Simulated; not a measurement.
# Rh4Ba2B4, a composed functional: a self-consistent calculation at fixed positions

Program: an electronic-structure code (development build), plane waves with its own PAW datasets. The cell is a slab in vacuum. It was generated, and needn't be a real material.

## Input

Lengths are in Å, energies in eV and positions fractional. Keys for the starting density, mixing and convergence are left out.

```yaml
crystal:
  lattice:
    - [4.046688, 0.0, 0.0]
    - [0.017988, 3.944345, 0.0]
    - [0.0, 0.0, 26.42355123]
  atoms:
    - { symbol: Rh, position: [0.107243, 0.582429, 0.35912342] }
    - { symbol: Rh, position: [0.610704, 0.079478, 0.56807704] }
    - { symbol: Rh, position: [0.539951, 0.086632, 0.35280586] }
    - { symbol: Rh, position: [0.075822, 0.564786, 0.57723979] }
    - { symbol: Ba, position: [0.703857, 0.63178, 0.4640104] }
    - { symbol: Ba, position: [0.120809, 0.143839, 0.67831727] }
    - { symbol: B, position: [0.555205, 0.624237, 0.32168273] }
    - { symbol: B, position: [0.116611, 0.100609, 0.54948712] }
    - { symbol: B, position: [0.117314, 0.05752, 0.38451556] }
    - { symbol: B, position: [0.636324, 0.606938, 0.59805127] }
kpoints:
  mp_grid: { grid: [5, 5, 1], shift: [0.5, 0.0, 0.0] }
magnetization:
  spin_polarized: false
scf:
  occupations: { method: cold, width: 0.0192 }
  lower_state_search: "off"
hamiltonian:
  pseudopotentials: { kind: paw }
  xc: { exchange: rpw86, correlation: lyp }
efield:
  axis: 3
  dipole_correction: true
basis:
  ecutwfc: 420
```

## Result

- Free energy: -38411.3779 eV per cell, -3841.1378 eV per atom (its zero depends on the PAW datasets)
- Energy extrapolated to zero smearing: -38411.3777 eV per cell
- Valence electrons: 100
- k-points at the start of the run: 13
- Spin: not polarised

Electrons near each atom are the smooth valence density's integral over a sphere (radii in Å: Rh 1.40, Ba 1.40, B 1.15). The spheres may overlap, only waves up to 11 Å⁻¹ are summed, and the values aren't ionic charges.

| Atom | Electrons |
|---|---|
| Rh 1 | 16.58 |
| Rh 2 | 16.70 |
| Rh 3 | 16.62 |
| Rh 4 | 16.81 |
| Ba 5 | 7.38 |
| Ba 6 | 7.35 |
| B 7 | 2.78 |
| B 8 | 3.12 |
| B 9 | 3.17 |
| B 10 | 3.21 |

Long-wave Fourier components of the smooth valence density, as its integral over the cell times exp(-iG·r), in electrons:

| h k l | d, Å | Re | Im |
|---|---|---|---|
| 0 0 1 | 26.424 | -73.7 | -7.08 |
| 0 0 2 | 13.212 | 16.8 | 3.42 |
| 0 0 3 | 8.808 | 27.8 | 14.1 |
| 0 0 4 | 6.606 | -36.1 | -36.0 |
| 0 0 5 | 5.285 | 18.8 | 44.7 |
| 0 0 6 | 4.404 | -1.78 | -29.6 |
| 1 0 0 | 4.047 | 1.26 | -1.54 |
| 1 0 1 | 4.000 | -1.78 | 5.69 |
| 1 0 -1 | 4.000 | 0.10 | -9.05 |
| 0 1 0 | 3.944 | -0.48 | -0.82 |
| 0 1 1 | 3.901 | 6.02 | 1.26 |
| 0 1 -1 | 3.901 | -2.89 | -2.87 |
| 1 0 2 | 3.869 | 2.70 | 0.95 |
| 1 0 -2 | 3.869 | -2.92 | 15.2 |

This state isn't known to be the ground state.
